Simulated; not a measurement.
# Li2Ti4S8, r2SCAN: a self-consistent calculation at fixed positions

Program: an electronic-structure code (development build), plane waves with its own PAW datasets. The cell is a known structure type with other elements put in, then strained and with its atoms displaced. It was generated, and needn't be a real material.

## Input

Lengths are in Å, energies in eV and positions fractional. Keys for the starting density, mixing and convergence are left out.

```yaml
crystal:
  lattice:
    - [0.024148, 5.007, 5.015812]
    - [4.952676, 0.021748, 5.018213]
    - [5.044099, 5.100823, -0.069675]
  atoms:
    - { symbol: Li, position: [0.994053, 0.008641, 0.001549] }
    - { symbol: Li, position: [0.24609, 0.243834, 0.258339] }
    - { symbol: Ti, position: [0.668177, 0.59968, 0.629807] }
    - { symbol: Ti, position: [0.137077, 0.60912, 0.633527] }
    - { symbol: Ti, position: [0.623029, 0.633108, 0.147058] }
    - { symbol: Ti, position: [0.60718, 0.136689, 0.651022] }
    - { symbol: S, position: [0.379512, 0.394926, 0.386515] }
    - { symbol: S, position: [0.429451, 0.871901, 0.875201] }
    - { symbol: S, position: [0.402938, 0.391951, 0.823553] }
    - { symbol: S, position: [0.883597, 0.431401, 0.841949] }
    - { symbol: S, position: [0.799131, 0.406856, 0.397405] }
    - { symbol: S, position: [0.843629, 0.852099, 0.869507] }
    - { symbol: S, position: [0.375276, 0.830907, 0.400066] }
    - { symbol: S, position: [0.86852, 0.843998, 0.437049] }
kpoints:
  mp_grid: { grid: [3, 3, 3], shift: [0.0, 0.5, 0.0] }
magnetization:
  spin_polarized: false
scf:
  occupations: { method: cold, width: 0.032 }
  lower_state_search: "off"
hamiltonian:
  pseudopotentials: { kind: paw }
  xc: r2scan
basis:
  ecutwfc: 500
```

## Result

- Free energy: -17692.4767 eV per cell, -1263.7483 eV per atom (its zero depends on the PAW datasets)
- Energy extrapolated to zero smearing: -17692.4766 eV per cell
- Valence electrons: 102
- k-points at the start of the run: 14
- Spin: not polarised

Electrons near each atom are the smooth valence density's integral over a sphere (radii in Å: Li 1.40, Ti 1.40, S 1.32). The spheres may overlap, only waves up to 11 Å⁻¹ are summed, and the values aren't ionic charges.

| Atom | Electrons |
|---|---|
| Li 1 | 2.65 |
| Li 2 | 2.74 |
| Ti 3 | 11.41 |
| Ti 4 | 11.52 |
| Ti 5 | 11.44 |
| Ti 6 | 11.45 |
| S 7 | 5.54 |
| S 8 | 5.56 |
| S 9 | 5.70 |
| S 10 | 5.71 |
| S 11 | 5.76 |
| S 12 | 5.63 |
| S 13 | 5.57 |
| S 14 | 5.57 |

Long-wave Fourier components of the smooth valence density, as the integral over the cell of the density times exp(-iG·r), in electrons:

| h k l | d, Å | Re | Im |
|---|---|---|---|
| 0 0 1 | 5.903 | -15.7 | 17.3 |
| 1 1 1 | 5.795 | -18.6 | -15.8 |
| 0 1 0 | 5.761 | -18.3 | 14.6 |
| 1 0 0 | 5.758 | -15.3 | 15.9 |
| 1 1 0 | 5.051 | -3.48 | 0.24 |
| 1 0 1 | 5.042 | -2.40 | 1.02 |
| 0 1 1 | 4.985 | 7.32 | -0.61 |
| 0 1 -1 | 3.594 | 5.48 | 1.43 |
| 1 1 2 | 3.586 | 5.12 | -0.22 |
| 1 0 -1 | 3.572 | 4.85 | -0.82 |
| 2 1 1 | 3.543 | 6.35 | 0.66 |
| 1 2 1 | 3.525 | 5.09 | -1.18 |
| 1 -1 0 | 3.505 | 4.58 | -4.08 |
| 1 0 2 | 3.073 | 14.5 | 7.26 |

This state isn't known to be the ground state.
